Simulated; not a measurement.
# Ge2Cl2S2, HSE06: a self-consistent calculation at fixed positions

Program: an electronic-structure code (development build), plane waves with its own PAW datasets. The cell is a known structure type with other elements put in, at an estimated volume. It was generated, and needn't be a real material.

## Input

Lengths are in Å, energies in eV and positions fractional. Keys for the starting density, mixing and convergence are left out.

```yaml
crystal:
  lattice:
    - [0.0, 3.803225, 0.0]
    - [3.803225, 0.0, 0.0]
    - [1.901613, 1.901613, -8.269948]
  atoms:
    - { symbol: Ge, position: [0.5, 0.0, 0.0] }
    - { symbol: Ge, position: [0.0, 0.5, 0.0] }
    - { symbol: Cl, position: [0.1394, 0.1394, 0.7212] }
    - { symbol: Cl, position: [0.8606, 0.8606, 0.2788] }
    - { symbol: S, position: [0.3113, 0.3113, 0.3774] }
    - { symbol: S, position: [0.6887, 0.6887, 0.6226] }
kpoints:
  mp_grid: { grid: [3, 3, 1], shift: [0, 0, 0] }
magnetization:
  spin_polarized: false
scf:
  occupations: { method: fermi_dirac, width: 0.1367 }
hamiltonian:
  pseudopotentials: { kind: paw }
  xc: hse06
basis:
  ecutwfc: 420
```

## Result

The hybrid ran on the mesh above. Its free energy and density were then corrected to a 5×5×2 mesh, by adding the change that a PBE run showed between the two meshes.

- Free energy: -12549.9823 eV per cell, -2091.6637 eV per atom (its zero depends on the PAW datasets)
- Valence electrons: 54
- k-points at the start of the run: 4
- Spin: not polarised

Electrons near each atom are the smooth valence density's integral over a sphere (radii in Å: Ge 1.40, Cl 1.28, S 1.32). The spheres may overlap, only waves up to 11 Å⁻¹ are summed, and the values aren't ionic charges.

| Atom | Electrons |
|---|---|
| Ge 1 | 12.63 |
| Ge 2 | 12.63 |
| Cl 3 | 6.08 |
| Cl 4 | 6.08 |
| S 5 | 4.86 |
| S 6 | 4.86 |

Long-wave Fourier components of the smooth valence density, as its integral over the cell times exp(-iG·r), in electrons:

| h k l | d, Å | Re | Im |
|---|---|---|---|
| 0 0 1 | 8.270 | 16.1 | 0.00 |
| 0 0 2 | 4.135 | 13.5 | 0.00 |
| 0 1 0 | 3.707 | 3.03 | 0.00 |
| 0 1 1 | 3.707 | 3.03 | 0.00 |
| 1 0 0 | 3.707 | 3.03 | 0.00 |
| 1 0 1 | 3.707 | 3.03 | 0.00 |
| 0 1 2 | 3.131 | -1.37 | 0.00 |
| 0 1 -1 | 3.131 | -1.36 | 0.00 |
| 1 0 2 | 3.131 | -1.37 | 0.00 |
| 1 0 -1 | 3.131 | -1.36 | 0.00 |
| 0 0 3 | 2.757 | 24.3 | 0.00 |
| 1 -1 0 | 2.689 | -7.89 | 0.00 |
| 1 1 1 | 2.689 | -7.94 | 0.00 |
| 1 -1 1 | 2.558 | -20.7 | 0.00 |

This state isn't known to be the ground state.
